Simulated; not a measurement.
# CsTa3O10Ca2, a composed functional: a self-consistent calculation at fixed positions

Program: an electronic-structure code (development build), plane waves with its own PAW datasets. The cell matches entry 1522043 of the Crystallography Open Database, at 1.000 times its volume per atom.

## Input

Lengths are in Å, energies in eV and positions fractional. Keys for the starting density, mixing and convergence are left out.

```yaml
crystal:
  lattice:
    - [3.8659, 0.0, 0.0]
    - [0.0, 3.8659, 0.0]
    - [0.0, 0.0, 15.2538]
  atoms:
    - { symbol: Cs, position: [0.5, 0.5, 0.5] }
    - { symbol: Ta, position: [0.0, 0.0, 0.0] }
    - { symbol: Ta, position: [0.0, 0.0, 0.2788] }
    - { symbol: Ta, position: [0.0, 0.0, 0.7212] }
    - { symbol: O, position: [0.0, 0.5, 0.255] }
    - { symbol: O, position: [0.5, 0.0, 0.255] }
    - { symbol: O, position: [0.0, 0.5, 0.745] }
    - { symbol: O, position: [0.5, 0.0, 0.745] }
    - { symbol: O, position: [0.0, 0.0, 0.125] }
    - { symbol: O, position: [0.0, 0.0, 0.875] }
    - { symbol: O, position: [0.0, 0.0, 0.391] }
    - { symbol: O, position: [0.0, 0.0, 0.609] }
    - { symbol: Ca, position: [0.5, 0.5, 0.146] }
    - { symbol: Ca, position: [0.5, 0.5, 0.854] }
    - { symbol: O, position: [0.0, 0.5, 0.0] }
    - { symbol: O, position: [0.5, 0.0, 0.0] }
kpoints:
  mp_grid: { grid: [5, 5, 2], shift: [0.5, 0.5, 0.5] }
magnetization:
  spin_polarized: false
scf:
  occupations: { method: fermi_dirac, width: 0.0394 }
  lower_state_search: "off"
hamiltonian:
  pseudopotentials: { kind: paw }
  xc: { exchange: r2scan, correlation: pbe }
basis:
  ecutwfc: 500
```

## Result

- Free energy: -44866.1226 eV per cell, -2804.1327 eV per atom (its zero depends on the PAW datasets)
- Energy extrapolated to zero smearing: -44866.1226 eV per cell
- Valence electrons: 128
- k-points at the start of the run: 6
- Spin: not polarised

Electrons near each atom are the smooth valence density's integral over a sphere (radii in Å: Cs 1.40, Ta 1.40, O 0.95, Ca 1.40). The spheres may overlap, only waves up to 11 Å⁻¹ are summed, and the values aren't ionic charges.

| Atom | Electrons |
|---|---|
| Cs 1 | 6.70 |
| Ta 2 | 12.44 |
| Ta 3 | 12.42 |
| Ta 4 | 12.42 |
| O 5 | 5.89 |
| O 6 | 5.89 |
| O 7 | 5.89 |
| O 8 | 5.89 |
| O 9 | 5.82 |
| O 10 | 5.82 |
| O 11 | 5.87 |
| O 12 | 5.87 |
| Ca 13 | 8.33 |
| Ca 14 | 8.33 |
| O 15 | 5.91 |
| O 16 | 5.91 |

Long-wave Fourier components of the smooth valence density, as its integral over the cell times exp(-iG·r), in electrons:

| h k l | d, Å | Re | Im |
|---|---|---|---|
| 0 0 1 | 15.254 | 21.6 | 0.00 |
| 0 0 2 | 7.627 | -16.3 | 0.00 |
| 0 0 3 | 5.085 | 10.0 | 0.00 |
| 0 1 0 | 3.866 | 27.4 | 0.00 |
| 1 0 0 | 3.866 | 27.4 | 0.00 |
| 0 0 4 | 3.813 | 23.9 | 0.00 |
| 0 1 1 | 3.747 | 0.75 | 0.00 |
| 0 1 -1 | 3.747 | 0.75 | 0.00 |
| 1 0 1 | 3.747 | 0.75 | 0.00 |
| 1 0 -1 | 3.747 | 0.75 | 0.00 |
| 0 1 2 | 3.448 | -4.98 | 0.00 |
| 0 1 -2 | 3.448 | -4.98 | 0.00 |
| 1 0 2 | 3.448 | -4.98 | 0.00 |
| 1 0 -2 | 3.448 | -4.98 | 0.00 |

This state isn't known to be the ground state.
